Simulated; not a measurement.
# Mg4Pt2Si2, r2SCAN: a self-consistent calculation at fixed positions

Program: an electronic-structure code (development build), plane waves with its own PAW datasets. The cell is strained, with displaced atoms. It was generated, and needn't be a real material.

## Input

Lengths are in Å, energies in eV and positions fractional. Keys for the starting density, mixing and convergence are left out.

```yaml
crystal:
  lattice:
    - [2.16648, 3.485168, 0.129311]
    - [-2.213289, 3.512193, 0.177173]
    - [-0.096107, 0.355312, 8.370093]
  atoms:
    - { symbol: Mg, position: [0.370716, 0.332427, 0.590088] }
    - { symbol: Mg, position: [0.677451, 0.683715, 0.04753] }
    - { symbol: Mg, position: [0.370736, 0.328832, 0.940231] }
    - { symbol: Mg, position: [0.649738, 0.695697, 0.434934] }
    - { symbol: Pt, position: [0.309707, 0.346157, 0.257934] }
    - { symbol: Pt, position: [0.616877, 0.729684, 0.743922] }
    - { symbol: Si, position: [0.986807, 0.98505, 0.248713] }
    - { symbol: Si, position: [0.004629, 0.994542, 0.73546] }
kpoints:
  mp_grid: { grid: [5, 5, 2], shift: [0.0, 0.0, 0.5] }
magnetization:
  spin_polarized: false
scf:
  occupations: { method: gaussian, width: 0.0121 }
  lower_state_search: "off"
hamiltonian:
  pseudopotentials: { kind: paw }
  xc: r2scan
basis:
  ecutwfc: 500
```

## Result

- Free energy: -34060.6869 eV per cell, -4257.5859 eV per atom (its zero depends on the PAW datasets)
- Energy extrapolated to zero smearing: -34060.6866 eV per cell
- Valence electrons: 84
- k-points at the start of the run: 25
- Spin: not polarised

Electrons near each atom are the smooth valence density's integral over a sphere (radii in Å: Mg 1.40, Pt 1.40, Si 1.40). The spheres may overlap, only waves up to 11 Å⁻¹ are summed, and the values aren't ionic charges.

| Atom | Electrons |
|---|---|
| Mg 1 | 9.35 |
| Mg 2 | 9.20 |
| Mg 3 | 9.21 |
| Mg 4 | 9.22 |
| Pt 5 | 17.30 |
| Pt 6 | 17.53 |
| Si 7 | 3.59 |
| Si 8 | 3.80 |

Long-wave Fourier components of the smooth valence density, as the integral over the cell of the density times exp(-iG·r), in electrons:

| h k l | d, Å | Re | Im |
|---|---|---|---|
| 0 0 1 | 8.345 | -0.61 | 1.97 |
| 0 0 2 | 4.173 | -10.0 | -0.54 |
| 0 1 0 | 3.728 | -18.8 | 3.24 |
| 1 0 0 | 3.690 | -29.5 | -1.28 |
| 1 1 0 | 3.489 | -24.6 | 2.79 |
| 0 1 1 | 3.488 | -12.0 | 3.52 |
| 1 0 1 | 3.409 | -9.05 | -5.88 |
| 1 0 -1 | 3.341 | 10.6 | 7.13 |
| 0 1 -1 | 3.325 | 10.4 | -4.40 |
| 1 1 1 | 3.322 | 8.89 | 1.58 |
| 1 1 -1 | 3.125 | -9.13 | -0.31 |
| 0 1 2 | 2.873 | -3.31 | 0.86 |
| 1 0 2 | 2.802 | -1.42 | 5.56 |
| 1 1 2 | 2.797 | 2.29 | -1.19 |

This state isn't known to be the ground state.
